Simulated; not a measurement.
# W2O2Cl8, PBE: a self-consistent calculation at fixed positions

Program: an electronic-structure code (development build), plane waves with its own PAW datasets. The cell is a slab in vacuum. It was generated, and needn't be a real material.

## Input

Lengths are in Å, energies in eV and positions fractional. Keys for the starting density, mixing and convergence are left out.

```yaml
crystal:
  lattice:
    - [3.941311, 0.0, 0.0]
    - [2.098217, 6.012249, 0.0]
    - [0.0, 0.0, 25.64713488]
  atoms:
    - { symbol: W, position: [0.607285, 0.962745, 0.47806641] }
    - { symbol: W, position: [0.159295, 0.909327, 0.71698667] }
    - { symbol: O, position: [0.160738, 0.952105, 0.47955016] }
    - { symbol: O, position: [0.714033, 0.914271, 0.7121217] }
    - { symbol: Cl, position: [0.226832, 0.796053, 0.31905443] }
    - { symbol: Cl, position: [0.823668, 0.758267, 0.55804883] }
    - { symbol: Cl, position: [0.82054, 0.642454, 0.43210954] }
    - { symbol: Cl, position: [0.37444, 0.591972, 0.66855933] }
    - { symbol: Cl, position: [0.577274, 0.148881, 0.40141671] }
    - { symbol: Cl, position: [0.137668, 0.110723, 0.63672142] }
    - { symbol: Cl, position: [0.971734, 0.32369, 0.28301333] }
    - { symbol: Cl, position: [0.550254, 0.251427, 0.52224846] }
kpoints:
  mp_grid: { grid: [5, 3, 1], shift: [0.5, 0.0, 0.0] }
magnetization:
  spin_polarized: false
scf:
  occupations: { method: fermi_dirac }
hamiltonian:
  pseudopotentials: { kind: paw }
  xc: pbe
basis:
  ecutwfc: 420
efield:
  axis: 3
  dipole_correction: true
```

## Result

- Free energy: -30541.5698 eV per cell, -2545.1308 eV per atom (its zero depends on the PAW datasets)
- Energy extrapolated to zero smearing: -30541.3461 eV per cell
- Valence electrons: 96
- k-points at the start of the run: 8
- Spin: not polarised

Electrons near each atom are the smooth valence density's integral over a sphere (radii in Å: W 1.40, O 0.95, Cl 1.28). The spheres may overlap, only waves up to 11 Å⁻¹ are summed, and the values aren't ionic charges.

| Atom | Electrons |
|---|---|
| W 1 | 13.08 |
| W 2 | 12.74 |
| O 3 | 5.75 |
| O 4 | 5.76 |
| Cl 5 | 5.84 |
| Cl 6 | 6.20 |
| Cl 7 | 6.24 |
| Cl 8 | 6.19 |
| Cl 9 | 6.21 |
| Cl 10 | 6.12 |
| Cl 11 | 5.82 |
| Cl 12 | 6.39 |

Long-wave Fourier components of the smooth valence density, as the integral over the cell of the density times exp(-iG·r), in electrons:

| h k l | d, Å | Re | Im |
|---|---|---|---|
| 0 0 1 | 25.647 | -61.5 | 11.4 |
| 0 0 2 | 12.824 | 4.23 | -2.54 |
| 0 0 3 | 8.549 | 7.24 | -15.5 |
| 0 0 4 | 6.412 | 20.7 | 19.4 |
| 0 1 0 | 6.012 | 29.6 | 13.2 |
| 0 1 1 | 5.854 | -29.9 | 4.89 |
| 0 1 -1 | 5.854 | -9.36 | -18.3 |
| 0 1 2 | 5.444 | 7.44 | -5.02 |
| 0 1 -2 | 5.444 | 1.89 | -2.22 |
| 0 0 5 | 5.129 | -31.3 | -8.02 |
| 0 1 3 | 4.918 | 4.93 | -11.8 |
| 0 1 -3 | 4.918 | -14.9 | 19.0 |
| 0 1 4 | 4.386 | 7.97 | 18.6 |
| 0 1 -4 | 4.386 | 22.2 | -7.83 |

This state isn't known to be the ground state.
